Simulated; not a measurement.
# GeTe, a composed functional: a self-consistent calculation at fixed positions

Program: an electronic-structure code (development build), plane waves with its own PAW datasets. The cell is a known structure type with other elements put in, at an estimated volume. It was generated, and needn't be a real material.

## Input

Lengths are in Å, energies in eV and positions fractional. Keys for the starting density, mixing and convergence are left out.

```yaml
crystal:
  lattice:
    - [3.493318, 0.0, 0.0]
    - [0.0, 3.493318, 0.0]
    - [0.0, 0.0, 3.493318]
  atoms:
    - { symbol: Ge, position: [0.0, 0.0, 0.0] }
    - { symbol: Te, position: [0.5, 0.5, 0.5] }
kpoints:
  mp_grid: { grid: [3, 3, 3], shift: [0, 0, 0] }
magnetization:
  spin_polarized: false
scf:
  occupations: { method: fermi_dirac }
hamiltonian:
  pseudopotentials: { kind: paw }
  xc:
    exchange: pbe
    correlation: pbe
    exx: { coeff: 0.445, omega: 0.192 }
basis:
  ecutwfc: 420
```

## Result

The hybrid ran on the mesh above. Its free energy and density were then corrected to a 5×5×5 mesh, by adding the change that a PBE run showed between the two meshes.

- Free energy: -11283.2192 eV per cell, -5641.6096 eV per atom (its zero depends on the PAW datasets)
- Valence electrons: 30
- k-points at the start of the run: 4
- Spin: not polarised

Electrons near each atom are the smooth valence density's integral over a sphere (radii in Å: Ge 1.40, Te 1.40). The spheres may overlap, only waves up to 11 Å⁻¹ are summed, and the values aren't ionic charges.

| Atom | Electrons |
|---|---|
| Ge 1 | 12.55 |
| Te 2 | 14.15 |

Long-wave Fourier components of the smooth valence density, as the integral over the cell of the density times exp(-iG·r), in electrons:

| h k l | d, Å | Re | Im |
|---|---|---|---|
| 0 0 1 | 3.493 | -0.27 | 0.00 |
| 0 1 0 | 3.493 | -0.27 | 0.00 |
| 1 0 0 | 3.493 | -0.27 | 0.00 |
| 0 1 1 | 2.470 | 16.2 | 0.00 |
| 0 1 -1 | 2.470 | 16.2 | 0.00 |
| 1 0 1 | 2.470 | 16.2 | 0.00 |
| 1 0 -1 | 2.470 | 16.2 | 0.00 |
| 1 1 0 | 2.470 | 16.2 | 0.00 |
| 1 -1 0 | 2.470 | 16.2 | 0.00 |
| 1 1 1 | 2.017 | 1.33 | 0.00 |
| 1 1 -1 | 2.017 | 1.33 | 0.00 |
| 1 -1 1 | 2.017 | 1.33 | 0.00 |
| 1 -1 -1 | 2.017 | 1.33 | 0.00 |
| 0 0 2 | 1.747 | 11.3 | 0.00 |

This state isn't known to be the ground state.
